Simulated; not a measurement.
# NaFeZr2F11, PBE: a self-consistent calculation at fixed positions

Program: an electronic-structure code (development build), plane waves with its own PAW datasets. The cell is disordered. It was generated, and needn't be a real material.

## Input

Lengths are in Å, energies in eV and positions fractional. Keys for the starting density, mixing and convergence are left out.

```yaml
crystal:
  lattice:
    - [7.332808, -0.13082, -0.998926]
    - [0.037375, 5.001553, -0.56242]
    - [-0.183381, -0.81804, 6.692268]
  atoms:
    - { symbol: Na, position: [0.400378, 0.906168, 0.89707] }
    - { symbol: Fe, position: [0.732168, 0.194485, 0.765554] }
    - { symbol: Zr, position: [0.914436, 0.952329, 0.13897] }
    - { symbol: Zr, position: [0.773025, 0.578944, 0.469916] }
    - { symbol: F, position: [0.258574, 0.557066, 0.086023] }
    - { symbol: F, position: [0.101938, 0.852605, 0.503891] }
    - { symbol: F, position: [0.248393, 0.559633, 0.537892] }
    - { symbol: F, position: [0.065698, 0.106824, 0.778196] }
    - { symbol: F, position: [0.013208, 0.41509, 0.988806] }
    - { symbol: F, position: [0.086646, 0.527046, 0.282884] }
    - { symbol: F, position: [0.238652, 0.234753, 0.186739] }
    - { symbol: F, position: [0.207835, 0.198698, 0.555303] }
    - { symbol: F, position: [0.436106, 0.384454, 0.679004] }
    - { symbol: F, position: [0.165817, 0.464928, 0.794692] }
    - { symbol: F, position: [0.403945, 0.523372, 0.336259] }
kpoints:
  mp_grid: { grid: [3, 4, 3], shift: [0.0, 0.0, 0.0] }
magnetization:
  spin_polarized: false
scf:
  occupations: { method: fermi_dirac }
  lower_state_search: "off"
hamiltonian:
  pseudopotentials: { kind: paw }
  xc: pbe
basis:
  ecutwfc: 420
```

## Result

- Free energy: -23190.8960 eV per cell, -1546.0597 eV per atom (its zero depends on the PAW datasets)
- Energy extrapolated to zero smearing: -23190.5583 eV per cell
- Valence electrons: 126
- k-points at the start of the run: 19
- Spin: not polarised

Electrons near each atom are the smooth valence density's integral over a sphere (radii in Å: Na 1.40, Fe 1.40, Zr 1.40, F 0.96). The spheres may overlap, only waves up to 11 Å⁻¹ are summed, and the values aren't ionic charges.

| Atom | Electrons |
|---|---|
| Na 1 | 8.12 |
| Fe 2 | 14.89 |
| Zr 3 | 9.44 |
| Zr 4 | 9.51 |
| F 5 | 6.50 |
| F 6 | 6.53 |
| F 7 | 6.50 |
| F 8 | 6.55 |
| F 9 | 6.55 |
| F 10 | 6.55 |
| F 11 | 6.57 |
| F 12 | 6.48 |
| F 13 | 6.54 |
| F 14 | 6.49 |
| F 15 | 6.51 |

Long-wave Fourier components of the smooth valence density, as its integral over the cell times exp(-iG·r), in electrons:

| h k l | d, Å | Re | Im |
|---|---|---|---|
| 1 0 0 | 7.304 | 19.3 | -24.6 |
| 0 0 1 | 6.474 | -4.48 | 11.8 |
| 1 0 -1 | 5.289 | 11.8 | 8.71 |
| 0 1 0 | 4.894 | -17.5 | -15.7 |
| 1 0 1 | 4.497 | -3.87 | -5.96 |
| 0 1 -1 | 4.434 | -7.37 | -16.7 |
| 1 -1 0 | 4.129 | 1.92 | 17.6 |
| 1 1 0 | 4.005 | 5.85 | 15.5 |
| 1 1 -1 | 3.934 | -11.2 | -13.0 |
| 1 -1 1 | 3.661 | -16.3 | 2.05 |
| 2 0 0 | 3.652 | -18.6 | -2.32 |
| 0 1 1 | 3.527 | 29.2 | 5.95 |
| 2 0 -1 | 3.427 | 3.17 | 14.5 |
| 1 -1 -1 | 3.326 | -13.9 | 29.7 |

This state isn't known to be the ground state.
